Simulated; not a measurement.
# KCrF6Rh2, r2SCAN: a self-consistent calculation at fixed positions

Program: an electronic-structure code (development build), plane waves with its own PAW datasets. The cell is a known structure type with other elements put in, at an estimated volume. It was generated, and needn't be a real material.

## Input

Lengths are in Å, energies in eV and positions fractional. Keys for the starting density, mixing and convergence are left out.

```yaml
crystal:
  lattice:
    - [0.0, 3.934351, 3.934351]
    - [3.934351, 0.0, 3.934351]
    - [3.934351, 3.934351, 0.0]
  atoms:
    - { symbol: K, position: [0.5, 0.5, 0.5] }
    - { symbol: Cr, position: [0.0, 0.0, 0.0] }
    - { symbol: F, position: [0.785, 0.215, 0.215] }
    - { symbol: F, position: [0.215, 0.785, 0.215] }
    - { symbol: F, position: [0.215, 0.785, 0.785] }
    - { symbol: F, position: [0.785, 0.215, 0.785] }
    - { symbol: F, position: [0.215, 0.215, 0.785] }
    - { symbol: F, position: [0.785, 0.785, 0.215] }
    - { symbol: Rh, position: [0.25, 0.25, 0.25] }
    - { symbol: Rh, position: [0.75, 0.75, 0.75] }
kpoints:
  mp_grid: { grid: [4, 4, 4], shift: [0.0, 0.0, 0.0] }
magnetization:
  spin_polarized: false
scf:
  occupations: { method: gaussian, width: 0.0773 }
  lower_state_search: "off"
hamiltonian:
  pseudopotentials: { kind: paw }
  xc: r2scan
basis:
  ecutwfc: 500
```

## Result

- Free energy: -22606.7270 eV per cell, -2260.6727 eV per atom (its zero depends on the PAW datasets)
- Energy extrapolated to zero smearing: -22606.7019 eV per cell
- Valence electrons: 99
- k-points at the start of the run: 8
- Spin: not polarised

Electrons near each atom are the smooth valence density's integral over a sphere (radii in Å: K 1.40, Cr 1.40, F 0.96, Rh 1.40). The spheres may overlap, only waves up to 11 Å⁻¹ are summed, and the values aren't ionic charges.

| Atom | Electrons |
|---|---|
| K 1 | 8.25 |
| Cr 2 | 18.10 |
| F 3 | 6.83 |
| F 4 | 6.83 |
| F 5 | 6.83 |
| F 6 | 6.83 |
| F 7 | 6.83 |
| F 8 | 6.83 |
| Rh 9 | 15.74 |
| Rh 10 | 15.74 |

Long-wave Fourier components of the smooth valence density, as its integral over the cell times exp(-iG·r), in electrons:

| h k l | d, Å | Re | Im |
|---|---|---|---|
| 0 1 0 | 4.543 | 12.7 | 0.00 |
| 1 0 0 | 4.543 | 12.7 | 0.00 |
| 0 0 1 | 4.543 | 12.7 | 0.00 |
| 1 1 1 | 4.543 | 12.7 | 0.00 |
| 1 1 0 | 3.934 | 4.51 | 0.00 |
| 0 1 1 | 3.934 | 4.51 | 0.00 |
| 1 0 1 | 3.934 | 4.51 | 0.00 |
| 1 -1 0 | 2.782 | 25.3 | 0.00 |
| 1 2 1 | 2.782 | 25.3 | 0.00 |
| 2 1 1 | 2.782 | 25.3 | 0.00 |
| 0 1 -1 | 2.782 | 25.3 | 0.00 |
| 1 0 -1 | 2.782 | 25.3 | 0.00 |
| 1 1 2 | 2.782 | 25.3 | 0.00 |
| 0 2 1 | 2.373 | 2.19 | 0.00 |

This state isn't known to be the ground state.
